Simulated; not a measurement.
# In4Pd4, PBEsol +U with spin-orbit coupling: a self-consistent calculation at fixed positions

Program: an electronic-structure code (development build), plane waves with its own PAW datasets. The cell is a known structure type with other elements put in, at an estimated volume. It was generated, and needn't be a real material.

## Input

Lengths are in Å, energies in eV and positions fractional. Keys for the starting density, mixing and convergence are left out.

```yaml
crystal:
  lattice:
    - [4.95005679, 0.0, 0.0]
    - [0.0, 4.03598062, 0.0]
    - [0.0, 0.0, 7.50433097]
  atoms:
    - { symbol: In, position: [0.25, 0.5, 0.18132] }
    - { symbol: In, position: [0.75, 0.5, 0.81868] }
    - { symbol: Pd, position: [0.25, 0.0, 0.41838], spin: 1, spin_axis: [0.0, 0.0, 1.0] }
    - { symbol: Pd, position: [0.75, 0.0, 0.58162], spin: 1, spin_axis: [0.0, 0.0, 1.0] }
    - { symbol: In, position: [0.25, 0.0, 0.75927] }
    - { symbol: In, position: [0.75, 0.0, 0.24073] }
    - { symbol: Pd, position: [0.0, 0.5, 0.5], spin: 1, spin_axis: [0.0, 0.0, 1.0] }
    - { symbol: Pd, position: [0.5, 0.5, 0.5], spin: 1, spin_axis: [0.0, 0.0, 1.0] }
kpoints:
  mp_grid: { grid: [4, 5, 3], shift: [0.5, 0.5, 0.0] }
magnetization:
  noncollinear: true
  spin_orbit: true
scf:
  occupations: { method: fermi_dirac }
hamiltonian:
  pseudopotentials: { kind: paw_fr }
  xc: pbesol
  hubbard:
    projectors: all-electron-ortho-atomic
    sites: [{ species: Pd, l: d, u_eff: 1.85 }]
basis:
  ecutwfc: 420
```

## Result

- Free energy: -49740.6815 eV per cell, -6217.5852 eV per atom (its zero depends on the PAW datasets)
- Energy extrapolated to zero smearing: -49740.6394 eV per cell
- Valence electrons: 124
- k-points at the start of the run: 12
- Spin: spinor wavefunctions, with every site's spin moment under 0.01 μB

Electrons near each atom are the smooth valence density's integral over a sphere (radii in Å: In 1.40, Pd 1.40). The spheres may overlap, only waves up to 11 Å⁻¹ are summed, and the values aren't ionic charges.

| Atom | Electrons |
|---|---|
| In 1 | 11.52 |
| In 2 | 11.52 |
| Pd 3 | 17.99 |
| Pd 4 | 17.99 |
| In 5 | 11.50 |
| In 6 | 11.50 |
| Pd 7 | 18.04 |
| Pd 8 | 18.04 |

Eigenvalues of the Hubbard occupation matrices (spin and orbital together):

- Pd 3 4d: 0.92 0.92 0.94 0.94 0.95 0.95 0.95 0.95 0.96 0.96
- Pd 4 4d: 0.92 0.92 0.94 0.94 0.95 0.95 0.95 0.95 0.96 0.96
- Pd 7 4d: 0.91 0.91 0.93 0.93 0.95 0.95 0.96 0.96 0.97 0.97
- Pd 8 4d: 0.91 0.91 0.93 0.93 0.95 0.95 0.96 0.96 0.97 0.97

Long-wave Fourier components of the smooth valence density, as its integral over the cell times exp(-iG·r), in electrons:

| h k l | d, Å | Re | Im |
|---|---|---|---|
| 0 0 1 | 7.504 | -51.3 | 0.00 |
| 1 0 1 | 4.132 | -12.2 | 0.00 |
| 1 0 -1 | 4.132 | 12.2 | 0.00 |
| 0 1 0 | 4.036 | 0.03 | 0.00 |
| 0 0 2 | 3.752 | 11.8 | 0.00 |
| 0 1 1 | 3.554 | -2.77 | 0.00 |
| 0 1 -1 | 3.554 | -2.77 | 0.00 |
| 1 0 2 | 2.990 | 10.2 | 0.00 |
| 1 0 -2 | 2.990 | -10.2 | 0.00 |
| 1 1 1 | 2.887 | 16.6 | 0.00 |
| 1 1 -1 | 2.887 | -16.6 | 0.00 |
| 1 -1 1 | 2.887 | 16.6 | 0.00 |
| 1 -1 -1 | 2.887 | -16.6 | 0.00 |
| 0 1 2 | 2.748 | -15.2 | 0.00 |

This state isn't known to be the ground state.
